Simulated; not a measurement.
# Rh2PbSiSe4, PBE: a self-consistent calculation at fixed positions

Program: an electronic-structure code (development build), plane waves with its own PAW datasets. The cell is a known structure type with other elements put in, at an estimated volume. It was generated, and needn't be a real material.

## Input

Lengths are in Å, energies in eV and positions fractional. Keys for the starting density, mixing and convergence are left out.

```yaml
crystal:
  lattice:
    - [-3.39941, 3.39941, 4.068318]
    - [3.39941, -3.39941, 4.068318]
    - [3.39941, 3.39941, -4.068318]
  atoms:
    - { symbol: Rh, position: [0.75, 0.25, 0.5] }
    - { symbol: Rh, position: [0.25, 0.75, 0.5] }
    - { symbol: Pb, position: [0.5, 0.5, 0.0] }
    - { symbol: Si, position: [0.0, 0.0, 0.0] }
    - { symbol: Se, position: [0.34781, 0.34781, 0.38182] }
    - { symbol: Se, position: [0.65219, 0.03401, 0.0] }
    - { symbol: Se, position: [0.96599, 0.96599, 0.61818] }
    - { symbol: Se, position: [0.03401, 0.65219, 0.0] }
kpoints:
  mp_grid: { grid: [4, 4, 4], shift: [0.5, 0.5, 0.5] }
magnetization:
  spin_polarized: false
scf:
  occupations: { method: fermi_dirac }
  lower_state_search: "off"
hamiltonian:
  pseudopotentials: { kind: paw }
  xc: pbe
basis:
  ecutwfc: 420
```

## Result

- Free energy: -47225.0675 eV per cell, -5903.1334 eV per atom (its zero depends on the PAW datasets)
- Energy extrapolated to zero smearing: -47224.9870 eV per cell
- Valence electrons: 116
- k-points at the start of the run: 11
- Spin: not polarised

Electrons near each atom are the smooth valence density's integral over a sphere (radii in Å: Rh 1.40, Pb 1.40, Si 1.40, Se 1.40). The spheres may overlap, only waves up to 11 Å⁻¹ are summed, and the values aren't ionic charges.

| Atom | Electrons |
|---|---|
| Rh 1 | 16.08 |
| Rh 2 | 16.08 |
| Pb 3 | 11.74 |
| Si 4 | 3.91 |
| Se 5 | 15.15 |
| Se 6 | 15.15 |
| Se 7 | 15.15 |
| Se 8 | 15.15 |

Long-wave Fourier components of the smooth valence density, as its integral over the cell times exp(-iG·r), in electrons:

| h k l | d, Å | Re | Im |
|---|---|---|---|
| 0 1 0 | 5.217 | 2.72 | 0.00 |
| 0 1 -1 | 5.217 | 2.72 | 0.00 |
| 1 0 0 | 5.217 | 2.72 | 0.00 |
| 1 0 -1 | 5.217 | 2.72 | 0.00 |
| 0 0 1 | 4.808 | -8.26 | 0.00 |
| 1 -1 0 | 4.808 | -8.26 | 0.00 |
| 1 1 -1 | 4.068 | -34.4 | 0.00 |
| 1 -1 1 | 3.399 | -1.12 | 0.00 |
| 1 -1 -1 | 3.399 | -1.12 | 0.00 |
| 0 2 -1 | 3.106 | 28.4 | -35.5 |
| 1 1 0 | 3.106 | 28.4 | 35.5 |
| 1 1 -2 | 3.106 | 28.4 | 35.5 |
| 2 0 -1 | 3.106 | 28.4 | -35.5 |
| 0 1 1 | 2.848 | -12.3 | 22.1 |

This state isn't known to be the ground state.
